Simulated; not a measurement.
# Li2Cl6, revPBE: a self-consistent calculation at fixed positions

Program: an electronic-structure code (development build), plane waves with its own PAW datasets. The cell is a known structure type with other elements put in, at an estimated volume. It was generated, and needn't be a real material.

## Input

Lengths are in Å, energies in eV and positions fractional. Keys for the starting density, mixing and convergence are left out.

```yaml
crystal:
  lattice:
    - [7.106478, 0.0, 0.0]
    - [-3.553239, 6.154393, 0.0]
    - [0.0, 0.0, 4.080929]
  atoms:
    - { symbol: Li, position: [0.3333, 0.6667, 0.25] }
    - { symbol: Li, position: [0.6666, 0.3333, 0.75] }
    - { symbol: Cl, position: [0.375, 0.292, 0.25] }
    - { symbol: Cl, position: [0.083, 0.375, 0.75] }
    - { symbol: Cl, position: [0.708, 0.083, 0.25] }
    - { symbol: Cl, position: [0.625, 0.708, 0.75] }
    - { symbol: Cl, position: [0.917, 0.625, 0.25] }
    - { symbol: Cl, position: [0.292, 0.917, 0.75] }
kpoints:
  mp_grid: { grid: [3, 3, 5], shift: [0.0, 0.0, 0.0] }
magnetization:
  spin_polarized: false
scf:
  occupations: { method: fermi_dirac }
  lower_state_search: "off"
hamiltonian:
  pseudopotentials: { kind: paw }
  xc: revpbe
basis:
  ecutwfc: 420
```

## Result

- Free energy: -6906.5630 eV per cell, -863.3204 eV per atom (its zero depends on the PAW datasets)
- Energy extrapolated to zero smearing: -6906.3081 eV per cell
- Valence electrons: 48
- k-points at the start of the run: 15
- Spin: not polarised

Electrons near each atom are the smooth valence density's integral over a sphere (radii in Å: Li 1.40, Cl 1.28). The spheres may overlap, only waves up to 11 Å⁻¹ are summed, and the values aren't ionic charges.

| Atom | Electrons |
|---|---|
| Li 1 | 2.37 |
| Li 2 | 2.37 |
| Cl 3 | 5.99 |
| Cl 4 | 5.99 |
| Cl 5 | 5.99 |
| Cl 6 | 5.99 |
| Cl 7 | 5.99 |
| Cl 8 | 5.99 |

Long-wave Fourier components of the smooth valence density, as its integral over the cell times exp(-iG·r), in electrons:

| h k l | d, Å | Re | Im |
|---|---|---|---|
| 0 1 0 | 6.154 | -3.59 | 0.00 |
| 1 0 0 | 6.154 | -3.59 | 0.00 |
| 1 -1 0 | 6.154 | -3.59 | 0.00 |
| 1 1 0 | 3.553 | -6.34 | 0.00 |
| 1 -2 0 | 3.553 | -6.34 | 0.00 |
| 2 -1 0 | 3.553 | -6.34 | 0.00 |
| 0 1 1 | 3.401 | -2.90 | 0.00 |
| 0 1 -1 | 3.401 | 2.90 | 0.00 |
| 1 0 1 | 3.401 | 2.90 | 0.00 |
| 1 0 -1 | 3.401 | -2.90 | 0.00 |
| 1 -1 1 | 3.401 | -2.90 | 0.00 |
| 1 -1 -1 | 3.401 | 2.90 | 0.00 |
| 0 2 0 | 3.077 | -4.28 | 0.00 |
| 2 0 0 | 3.077 | -4.28 | 0.00 |

This state isn't known to be the ground state.
